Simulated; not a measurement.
# O2AgTi, a composed functional: a self-consistent calculation at fixed positions

Program: an electronic-structure code (development build), plane waves with its own PAW datasets. The cell is a known structure type with other elements put in, at an estimated volume. It was generated, and needn't be a real material.

## Input

Lengths are in Å, energies in eV and positions fractional. Keys for the starting density, mixing and convergence are left out.

```yaml
crystal:
  lattice:
    - [0.0, 2.829422, 0.0]
    - [3.060104, -1.414711, 0.0]
    - [1.826845, 0.0, -5.626791]
  atoms:
    - { symbol: O, position: [0.1457, 0.2914, 0.301], spin: 0.0 }
    - { symbol: O, position: [0.8543, 0.7086, 0.699], spin: 0.0 }
    - { symbol: Ag, position: [0.0, 0.0, 0.0], spin: 0.0 }
    - { symbol: Ti, position: [0.5, 0.0, 0.5], spin: 1.0 }
kpoints:
  mp_grid: { grid: [7, 6, 3], shift: [0, 0, 0] }
magnetization:
  spin_polarized: true
scf:
  occupations: { method: methfessel_paxton, width: 0.0592 }
hamiltonian:
  pseudopotentials: { kind: paw }
  xc:
    exchange: pbe
    correlation: pbe
    exx: { coeff: 0.232, omega: 0.226 }
basis:
  ecutwfc: 420
```

## Result

- Free energy: -11228.2226 eV per cell, -2807.0557 eV per atom (its zero depends on the PAW datasets)
- Energy extrapolated to zero smearing: -11228.2226 eV per cell
- Valence electrons: 43
- k-points at the start of the run: 64
- Spin: collinear
- Total spin moment of the cell: about 0.7 μB

Electrons near each atom are the smooth valence density's integral over a sphere (radii in Å: O 0.95, Ag 1.40, Ti 1.40). The spheres may overlap, only waves up to 11 Å⁻¹ are summed, and the values aren't ionic charges. The spin moments are the program's own, from other spheres that don't overlap.

| Atom | Electrons | Spin moment, μB |
|---|---|---|
| O 1 | 5.80 | 0.00 |
| O 2 | 5.80 | 0.00 |
| Ag 3 | 18.03 | 0.00 |
| Ti 4 | 12.07 | 0.41 |

Long-wave Fourier components of the smooth valence density, as its integral over the cell times exp(-iG·r), in electrons:

| h k l | d, Å | Re | Im |
|---|---|---|---|
| 0 0 1 | 5.627 | 3.17 | 0.00 |
| 0 1 1 | 2.989 | -2.06 | 0.00 |
| 0 1 0 | 2.910 | 17.1 | 0.00 |
| 0 0 2 | 2.813 | 12.1 | 0.00 |
| 1 0 0 | 2.545 | 9.72 | 0.00 |
| 1 -1 0 | 2.545 | 9.72 | 0.00 |
| 1 0 1 | 2.446 | 9.47 | 0.00 |
| 1 -1 -1 | 2.446 | 9.47 | 0.00 |
| 0 1 2 | 2.433 | 22.8 | 0.00 |
| 0 1 -1 | 2.310 | 11.7 | 0.00 |
| 1 0 -1 | 2.209 | 18.8 | 0.00 |
| 1 -1 1 | 2.209 | 18.8 | 0.00 |
| 1 0 2 | 2.028 | 3.63 | 0.00 |
| 1 -1 -2 | 2.028 | 3.63 | 0.00 |

This state isn't known to be the ground state.
